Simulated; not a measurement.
# Bi2VDyO4, PBE: a self-consistent calculation at fixed positions

Program: an electronic-structure code (development build), plane waves with its own PAW datasets. The cell is a crystal's, with a point defect. It was generated, and needn't be a real material.

## Input

Lengths are in Å, energies in eV and positions fractional. Keys for the starting density, mixing and convergence are left out.

```yaml
crystal:
  lattice:
    - [3.731719, 0.025424, -0.020963]
    - [0.025424, 3.682372, 0.0051]
    - [-0.051318, 0.012486, 9.117343]
  atoms:
    - { symbol: Bi, position: [0.478338, 0.505886, 0.747714] }
    - { symbol: Bi, position: [0.526524, 0.499183, 0.258414] }
    - { symbol: V, position: [0.995488, 0.00143, 0.504445] }
    - { symbol: Dy, position: [0.017963, 0.990857, 0.998005] }
    - { symbol: O, position: [0.477899, 0.968474, 0.861028] }
    - { symbol: O, position: [0.009265, 0.474971, 0.868405] }
    - { symbol: O, position: [0.491802, 0.958964, 0.133743] }
    - { symbol: O, position: [0.018101, 0.491177, 0.156057] }
kpoints:
  mp_grid: { grid: [5, 5, 2], shift: [0.0, 0.0, 0.5] }
magnetization:
  spin_polarized: false
scf:
  occupations: { method: fermi_dirac }
  lower_state_search: "off"
hamiltonian:
  pseudopotentials: { kind: paw }
  xc: pbe
basis:
  ecutwfc: 420
```

## Result

- Free energy: -40572.9564 eV per cell, -5071.6196 eV per atom (its zero depends on the PAW datasets)
- Energy extrapolated to zero smearing: -40572.5005 eV per cell
- Valence electrons: 87
- k-points at the start of the run: 25
- Spin: not polarised

Electrons near each atom are the smooth valence density's integral over a sphere (radii in Å: Bi 1.40, V 1.40, Dy 1.40, O 0.95). The spheres may overlap, only waves up to 11 Å⁻¹ are summed, and the values aren't ionic charges.

| Atom | Electrons |
|---|---|
| Bi 1 | 13.06 |
| Bi 2 | 13.07 |
| V 3 | 11.60 |
| Dy 4 | 18.38 |
| O 5 | 5.84 |
| O 6 | 5.82 |
| O 7 | 5.80 |
| O 8 | 5.80 |

Long-wave Fourier components of the smooth valence density, as its integral over the cell times exp(-iG·r), in electrons:

| h k l | d, Å | Re | Im |
|---|---|---|---|
| 0 0 1 | 9.117 | 20.4 | 0.16 |
| 0 0 2 | 4.558 | 0.63 | 0.96 |
| 1 0 0 | 3.731 | 5.09 | -2.89 |
| 0 1 0 | 3.682 | 4.78 | 2.25 |
| 1 0 -1 | 3.467 | 2.38 | -2.87 |
| 1 0 1 | 3.440 | 7.93 | -3.11 |
| 0 1 1 | 3.418 | 5.94 | 2.70 |
| 0 1 -1 | 3.411 | 5.64 | 0.60 |
| 0 0 3 | 3.039 | -9.50 | 2.61 |
| 1 0 -2 | 2.903 | 34.6 | -0.72 |
| 1 0 2 | 2.872 | 34.3 | -1.38 |
| 0 1 2 | 2.868 | 36.7 | -0.60 |
| 0 1 -2 | 2.860 | 35.2 | 1.33 |
| 1 1 0 | 2.639 | 16.3 | -3.69 |

This state isn't known to be the ground state.
